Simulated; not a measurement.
# Au2TmIn, a composed functional: a self-consistent calculation at fixed positions

Program: an electronic-structure code (development build), plane waves with its own PAW datasets. The cell is strained, with displaced atoms. It was generated, and needn't be a real material.

## Input

Lengths are in Å, energies in eV and positions fractional. Keys for the starting density, mixing and convergence are left out.

```yaml
crystal:
  lattice:
    - [0.036884, 3.469305, 3.508827]
    - [3.482651, 0.07257, 3.473141]
    - [3.541211, 3.49218, 0.01401]
  atoms:
    - { symbol: Au, position: [0.212382, 0.318314, 0.227821] }
    - { symbol: Au, position: [0.739341, 0.698039, 0.778501] }
    - { symbol: Tm, position: [0.499435, 0.50504, 0.478985] }
    - { symbol: In, position: [0.026181, 0.963902, 0.953627] }
kpoints:
  mp_grid: { grid: [5, 5, 5], shift: [0.0, 0.0, 0.5] }
magnetization:
  spin_polarized: false
scf:
  occupations: { method: fermi_dirac }
  lower_state_search: "off"
hamiltonian:
  pseudopotentials: { kind: paw }
  xc: { exchange: { b88: 0.8, slater: 0.2 }, correlation: pbe }
basis:
  ecutwfc: 420
```

## Result

- Free energy: -44666.0769 eV per cell, -11166.5192 eV per atom (its zero depends on the PAW datasets)
- Energy extrapolated to zero smearing: -44665.8703 eV per cell
- Valence electrons: 74
- k-points at the start of the run: 63
- Spin: not polarised

Electrons near each atom are the smooth valence density's integral over a sphere (radii in Å: Au 1.40, Tm 1.40, In 1.40). The spheres may overlap, only waves up to 11 Å⁻¹ are summed, and the values aren't ionic charges.

| Atom | Electrons |
|---|---|
| Au 1 | 17.94 |
| Au 2 | 17.89 |
| Tm 3 | 20.94 |
| In 4 | 11.53 |

Long-wave Fourier components of the smooth valence density, as the integral over the cell of the density times exp(-iG·r), in electrons:

| h k l | d, Å | Re | Im |
|---|---|---|---|
| 1 1 1 | 4.059 | -5.47 | 1.67 |
| 0 0 1 | 4.037 | -4.50 | 0.20 |
| 1 0 0 | 4.001 | -6.54 | -1.21 |
| 0 1 0 | 3.947 | -19.5 | 3.19 |
| 0 1 1 | 3.492 | -1.33 | 7.79 |
| 1 1 0 | 3.484 | 0.43 | -2.49 |
| 1 0 1 | 3.443 | 0.01 | 0.02 |
| 1 1 2 | 2.486 | 37.7 | 8.16 |
| 1 0 -1 | 2.474 | 38.1 | -1.24 |
| 2 1 1 | 2.467 | 38.4 | 7.03 |
| 1 2 1 | 2.458 | 35.5 | 4.83 |
| 0 1 -1 | 2.431 | 35.7 | -3.15 |
| 1 -1 0 | 2.419 | 35.5 | 1.56 |
| 0 1 2 | 2.120 | -7.45 | 0.82 |

This state isn't known to be the ground state. Spin polarisation was switched off, and a magnetic state may lie much lower.
